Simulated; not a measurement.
# In2ZnTe4, PBE: a self-consistent calculation at fixed positions

Program: an electronic-structure code (development build), plane waves with its own PAW datasets. The cell is a known structure type with other elements put in, at an estimated volume. It was generated, and needn't be a real material.

## Input

Lengths are in Å, energies in eV and positions fractional. Keys for the starting density, mixing and convergence are left out.

```yaml
crystal:
  lattice:
    - [0.0, 6.109208, 0.0]
    - [6.109208, 0.0, 0.0]
    - [3.054604, 3.054604, -6.221767]
  atoms:
    - { symbol: In, position: [0.5, 0.5, 0.0], spin: 0.1429 }
    - { symbol: Zn, position: [0.0, 0.0, 0.0], spin: 0.1429 }
    - { symbol: In, position: [0.75, 0.25, 0.5], spin: 0.1429 }
    - { symbol: Te, position: [0.375, 0.375, 0.75], spin: 0.1429 }
    - { symbol: Te, position: [0.625, 0.125, 0.25], spin: 0.1429 }
    - { symbol: Te, position: [0.875, 0.875, 0.75], spin: 0.1429 }
    - { symbol: Te, position: [0.125, 0.625, 0.25], spin: 0.1429 }
kpoints:
  mp_grid: { grid: [4, 4, 3], shift: [0.5, 0.5, 0.0] }
magnetization:
  spin_polarized: true
scf:
  occupations: { method: fermi_dirac, width: 0.0782 }
hamiltonian:
  pseudopotentials: { kind: paw }
  xc: pbe
basis:
  ecutwfc: 420
total_charge: 1.0
```

## Result

- Free energy: -42442.8169 eV per cell, -6063.2596 eV per atom (its zero depends on the PAW datasets)
- Energy extrapolated to zero smearing: -42442.7659 eV per cell
- Valence electrons: 101
- k-points at the start of the run: 24
- Spin: collinear, with every site's spin moment under 0.01 μB

Electrons near each atom are the smooth valence density's integral over a sphere (radii in Å: In 1.40, Zn 1.40, Te 1.40). The spheres may overlap, only waves up to 11 Å⁻¹ are summed, and the values aren't ionic charges.

| Atom | Electrons |
|---|---|
| In 1 | 11.62 |
| Zn 2 | 11.17 |
| In 3 | 11.62 |
| Te 4 | 14.14 |
| Te 5 | 14.14 |
| Te 6 | 14.14 |
| Te 7 | 14.14 |

Long-wave Fourier components of the smooth valence density, as its integral over the cell times exp(-iG·r), in electrons:

| h k l | d, Å | Re | Im |
|---|---|---|---|
| 0 0 1 | 6.222 | 10.8 | 0.00 |
| 0 1 0 | 5.484 | -0.13 | -10.6 |
| 0 1 1 | 5.484 | -0.13 | 10.6 |
| 1 0 0 | 5.484 | -0.13 | 10.6 |
| 1 0 1 | 5.484 | -0.13 | -10.6 |
| 1 1 1 | 4.320 | 9.71 | 0.00 |
| 1 -1 0 | 4.320 | 9.71 | 0.00 |
| 1 1 0 | 3.548 | 26.3 | 42.8 |
| 1 1 2 | 3.548 | 26.3 | -42.8 |
| 1 -1 1 | 3.548 | 26.3 | 42.8 |
| 1 -1 -1 | 3.548 | 26.3 | -42.8 |
| 0 1 2 | 3.432 | 0.64 | -8.25 |
| 0 1 -1 | 3.432 | 0.64 | 8.25 |
| 1 0 2 | 3.432 | 0.64 | 8.25 |

This state isn't known to be the ground state.
